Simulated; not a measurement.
# K2Au4, PBE: a self-consistent calculation at fixed positions

Program: an electronic-structure code (development build), plane waves with its own PAW datasets. The cell is a known structure type with other elements put in, at an estimated volume. It was generated, and needn't be a real material.

## Input

Lengths are in Å, energies in eV and positions fractional. Keys for the starting density, mixing and convergence are left out.

```yaml
crystal:
  lattice:
    - [0.0, 4.241979, 4.241979]
    - [4.241979, 0.0, 4.241979]
    - [4.241979, 4.241979, 0.0]
  atoms:
    - { symbol: K, position: [0.0, 0.0, 0.0] }
    - { symbol: K, position: [0.25, 0.25, 0.25] }
    - { symbol: Au, position: [0.625, 0.625, 0.625] }
    - { symbol: Au, position: [0.125, 0.625, 0.625] }
    - { symbol: Au, position: [0.625, 0.625, 0.125] }
    - { symbol: Au, position: [0.625, 0.125, 0.625] }
kpoints:
  mp_grid: { grid: [4, 4, 4], shift: [0.0, 0.0, 0.0] }
magnetization:
  spin_polarized: false
scf:
  occupations: { method: fermi_dirac }
  lower_state_search: "off"
hamiltonian:
  pseudopotentials: { kind: paw }
  xc: pbe
basis:
  ecutwfc: 420
```

## Result

- Free energy: -55674.5764 eV per cell, -9279.0961 eV per atom (its zero depends on the PAW datasets)
- Energy extrapolated to zero smearing: -55674.5308 eV per cell
- Valence electrons: 94
- k-points at the start of the run: 8
- Spin: not polarised

Electrons near each atom are the smooth valence density's integral over a sphere (radii in Å: K 1.40, Au 1.40). The spheres may overlap, only waves up to 11 Å⁻¹ are summed, and the values aren't ionic charges.

| Atom | Electrons |
|---|---|
| K 1 | 7.85 |
| K 2 | 7.85 |
| Au 3 | 17.71 |
| Au 4 | 17.71 |
| Au 5 | 17.71 |
| Au 6 | 17.71 |

Long-wave Fourier components of the smooth valence density, as the integral over the cell of the density times exp(-iG·r), in electrons:

| h k l | d, Å | Re | Im |
|---|---|---|---|
| 0 0 1 | 4.898 | -15.3 | 15.3 |
| 0 1 0 | 4.898 | -15.3 | 15.3 |
| 1 0 0 | 4.898 | -15.3 | 15.3 |
| 1 1 1 | 4.898 | -15.3 | -15.3 |
| 0 1 -1 | 2.999 | 10.0 | 0.00 |
| 1 0 -1 | 2.999 | 10.0 | 0.00 |
| 1 1 2 | 2.999 | 10.0 | 0.00 |
| 1 2 1 | 2.999 | 10.0 | 0.00 |
| 1 -1 0 | 2.999 | 10.0 | 0.00 |
| 2 1 1 | 2.999 | 10.0 | 0.00 |
| 0 1 2 | 2.558 | 18.4 | 18.4 |
| 0 2 1 | 2.558 | 18.4 | 18.4 |
| 1 0 2 | 2.558 | 18.4 | 18.4 |
| 1 1 -1 | 2.558 | 18.4 | -18.4 |

This state isn't known to be the ground state.
